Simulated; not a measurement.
# Zr2O8Ge2, PBE: a self-consistent calculation at fixed positions

Program: an electronic-structure code (development build), plane waves with its own PAW datasets. The cell is strained, with displaced atoms. It was generated, and needn't be a real material.

## Input

Lengths are in Å, energies in eV and positions fractional. Keys for the starting density, mixing and convergence are left out.

```yaml
crystal:
  lattice:
    - [-0.049442, 4.89189, 0.01616]
    - [4.893317, -0.049442, -0.000548]
    - [2.422532, 2.403706, -5.353978]
  atoms:
    - { symbol: Zr, position: [0.520615, 0.486444, 0.996512] }
    - { symbol: Zr, position: [0.240249, 0.757059, 0.494879] }
    - { symbol: O, position: [0.241663, 0.364416, 0.832009] }
    - { symbol: O, position: [0.090967, 0.174083, 0.323328] }
    - { symbol: O, position: [0.912411, 0.815549, 0.825879] }
    - { symbol: O, position: [0.566124, 0.521352, 0.320019] }
    - { symbol: O, position: [0.490862, 0.921905, 0.650017] }
    - { symbol: O, position: [0.635283, 0.109915, 0.157847] }
    - { symbol: O, position: [0.816452, 0.433577, 0.660366] }
    - { symbol: O, position: [0.197011, 0.73302, 0.166191] }
    - { symbol: Ge, position: [0.981646, 0.021075, 0.997199] }
    - { symbol: Ge, position: [0.760682, 0.2917, 0.496607] }
kpoints:
  mp_grid: { grid: [4, 4, 4], shift: [0.5, 0.5, 0.0] }
magnetization:
  spin_polarized: false
scf:
  occupations: { method: fermi_dirac }
  lower_state_search: "off"
hamiltonian:
  pseudopotentials: { kind: paw }
  xc: pbe
basis:
  ecutwfc: 420
```

## Result

- Free energy: -21505.6075 eV per cell, -1792.1340 eV per atom (its zero depends on the PAW datasets)
- Energy extrapolated to zero smearing: -21505.6075 eV per cell
- Valence electrons: 100
- k-points at the start of the run: 32
- Spin: not polarised

Electrons near each atom are the smooth valence density's integral over a sphere (radii in Å: Zr 1.40, O 0.95, Ge 1.40). The spheres may overlap, only waves up to 11 Å⁻¹ are summed, and the values aren't ionic charges.

| Atom | Electrons |
|---|---|
| Zr 1 | 10.31 |
| Zr 2 | 10.09 |
| O 3 | 5.80 |
| O 4 | 5.76 |
| O 5 | 5.77 |
| O 6 | 5.78 |
| O 7 | 5.71 |
| O 8 | 5.86 |
| O 9 | 6.04 |
| O 10 | 5.70 |
| Ge 11 | 14.14 |
| Ge 12 | 15.17 |

Long-wave Fourier components of the smooth valence density, as the integral over the cell of the density times exp(-iG·r), in electrons:

| h k l | d, Å | Re | Im |
|---|---|---|---|
| 0 0 1 | 5.362 | 0.04 | -0.64 |
| 1 0 0 | 4.461 | 3.77 | 5.64 |
| 0 1 1 | 4.451 | 4.85 | 1.41 |
| 0 1 0 | 4.451 | -0.35 | -5.76 |
| 1 0 1 | 4.439 | 1.66 | -0.94 |
| 1 -1 0 | 3.494 | -1.46 | -1.51 |
| 1 1 1 | 3.425 | -0.22 | 2.97 |
| 1 -1 -1 | 2.934 | 27.6 | 3.07 |
| 1 -1 1 | 2.921 | 29.7 | 4.46 |
| 1 0 -1 | 2.895 | 8.18 | -8.03 |
| 1 1 0 | 2.892 | 28.5 | -3.37 |
| 0 1 2 | 2.886 | 6.78 | -10.2 |
| 0 1 -1 | 2.886 | 9.97 | 5.23 |
| 1 1 2 | 2.880 | 27.3 | -2.54 |

This state isn't known to be the ground state.
